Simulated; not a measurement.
# N2Hf2Bi, r2SCAN: a self-consistent calculation at fixed positions

Program: an electronic-structure code (development build), plane waves with its own PAW datasets. The cell is a known structure type with other elements put in, at an estimated volume. It was generated, and needn't be a real material.

## Input

Lengths are in Å, energies in eV and positions fractional. Keys for the starting density, mixing and convergence are left out.

```yaml
crystal:
  lattice:
    - [0.0, 3.857679, 0.0]
    - [3.857679, 0.0, 0.0]
    - [1.928839, 1.928839, -6.159798]
  atoms:
    - { symbol: "N", position: [0.25, 0.75, 0.5] }
    - { symbol: "N", position: [0.75, 0.25, 0.5] }
    - { symbol: Hf, position: [0.344, 0.344, 0.312] }
    - { symbol: Hf, position: [0.656, 0.656, 0.688] }
    - { symbol: Bi, position: [0.0, 0.0, 0.0] }
kpoints:
  mp_grid: { grid: [5, 5, 3], shift: [0.0, 0.0, 0.5] }
magnetization:
  spin_polarized: false
scf:
  occupations: { method: fermi_dirac }
  lower_state_search: "off"
hamiltonian:
  pseudopotentials: { kind: paw }
  xc: r2scan
basis:
  ecutwfc: 500
```

## Result

- Free energy: -44651.9466 eV per cell, -8930.3893 eV per atom (its zero depends on the PAW datasets)
- Energy extrapolated to zero smearing: -44651.9217 eV per cell
- Valence electrons: 77
- k-points at the start of the run: 24
- Spin: not polarised

Electrons near each atom are the smooth valence density's integral over a sphere (radii in Å: N 1.02, Hf 1.40, Bi 1.40). The spheres may overlap, only waves up to 11 Å⁻¹ are summed, and the values aren't ionic charges.

| Atom | Electrons |
|---|---|
| N 1 | 4.90 |
| N 2 | 4.90 |
| Hf 3 | 23.89 |
| Hf 4 | 23.89 |
| Bi 5 | 12.95 |

Long-wave Fourier components of the smooth valence density, as its integral over the cell times exp(-iG·r), in electrons:

| h k l | d, Å | Re | Im |
|---|---|---|---|
| 0 0 1 | 6.160 | -14.4 | 0.00 |
| 0 1 0 | 3.681 | -12.0 | 0.00 |
| 0 1 1 | 3.681 | -12.0 | 0.00 |
| 1 0 0 | 3.681 | -12.0 | 0.00 |
| 1 0 1 | 3.681 | -12.0 | 0.00 |
| 0 0 2 | 3.080 | -9.73 | 0.00 |
| 0 1 2 | 2.812 | 39.8 | 0.00 |
| 0 1 -1 | 2.812 | 39.8 | 0.00 |
| 1 0 2 | 2.812 | 39.8 | 0.00 |
| 1 0 -1 | 2.812 | 39.8 | 0.00 |
| 1 1 1 | 2.728 | 33.0 | 0.00 |
| 1 -1 0 | 2.728 | 33.0 | 0.00 |
| 1 1 0 | 2.494 | 0.59 | 0.00 |
| 1 -1 1 | 2.494 | 0.58 | 0.00 |

This state isn't known to be the ground state.
